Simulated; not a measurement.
# Ga4Tb2, PBE: a self-consistent calculation at fixed positions

Program: an electronic-structure code (development build), plane waves with its own PAW datasets. The cell is strained, with displaced atoms. It was generated, and needn't be a real material.

## Input

Lengths are in Å, energies in eV and positions fractional. Keys for the starting density, mixing and convergence are left out.

```yaml
crystal:
  lattice:
    - [4.251734, 0.028499, 0.02291]
    - [-2.07918, 3.664595, 4.023471]
    - [2.123192, -3.467122, 3.868336]
  atoms:
    - { symbol: Ga, position: [0.282934, 0.083925, 0.408252] }
    - { symbol: Ga, position: [0.31928, 0.592083, 0.93475] }
    - { symbol: Ga, position: [0.68926, 0.420093, 0.079749] }
    - { symbol: Ga, position: [0.638202, 0.925488, 0.597099] }
    - { symbol: Tb, position: [0.999566, 0.002795, 0.992245] }
    - { symbol: Tb, position: [0.996113, 0.495373, 0.495461] }
kpoints:
  mp_grid: { grid: [5, 4, 4], shift: [0.0, 0.5, 0.5] }
magnetization:
  spin_polarized: false
scf:
  occupations: { method: fermi_dirac }
  lower_state_search: "off"
hamiltonian:
  pseudopotentials: { kind: paw }
  xc: pbe
basis:
  ecutwfc: 420
```

## Result

- Free energy: -35012.6104 eV per cell, -5835.4351 eV per atom (its zero depends on the PAW datasets)
- Energy extrapolated to zero smearing: -35011.7725 eV per cell
- Valence electrons: 90
- k-points at the start of the run: 40
- Spin: not polarised

Electrons near each atom are the smooth valence density's integral over a sphere (radii in Å: Ga 1.40, Tb 1.40). The spheres may overlap, only waves up to 11 Å⁻¹ are summed, and the values aren't ionic charges.

| Atom | Electrons |
|---|---|
| Ga 1 | 12.33 |
| Ga 2 | 12.36 |
| Ga 3 | 12.35 |
| Ga 4 | 12.32 |
| Tb 5 | 16.94 |
| Tb 6 | 16.92 |

Long-wave Fourier components of the smooth valence density, as its integral over the cell times exp(-iG·r), in electrons:

| h k l | d, Å | Re | Im |
|---|---|---|---|
| 0 1 0 | 5.434 | 0.50 | -0.59 |
| 0 0 1 | 5.171 | 1.54 | -0.30 |
| 0 1 1 | 3.942 | -13.3 | 3.95 |
| 1 0 1 | 3.758 | -1.80 | -0.74 |
| 1 -1 0 | 3.726 | -1.85 | 0.54 |
| 1 0 0 | 3.676 | 10.1 | -1.62 |
| 1 -1 1 | 3.634 | 3.79 | -1.48 |
| 0 1 -1 | 3.576 | 6.16 | -0.83 |
| 1 1 1 | 2.736 | 35.6 | 1.56 |
| 0 2 0 | 2.717 | 38.8 | -0.93 |
| 1 -2 0 | 2.694 | 40.3 | 3.23 |
| 1 0 2 | 2.650 | 40.0 | 3.35 |
| 1 -1 -1 | 2.643 | 34.6 | 2.23 |
| 1 1 0 | 2.638 | 0.28 | -4.60 |

This state isn't known to be the ground state.
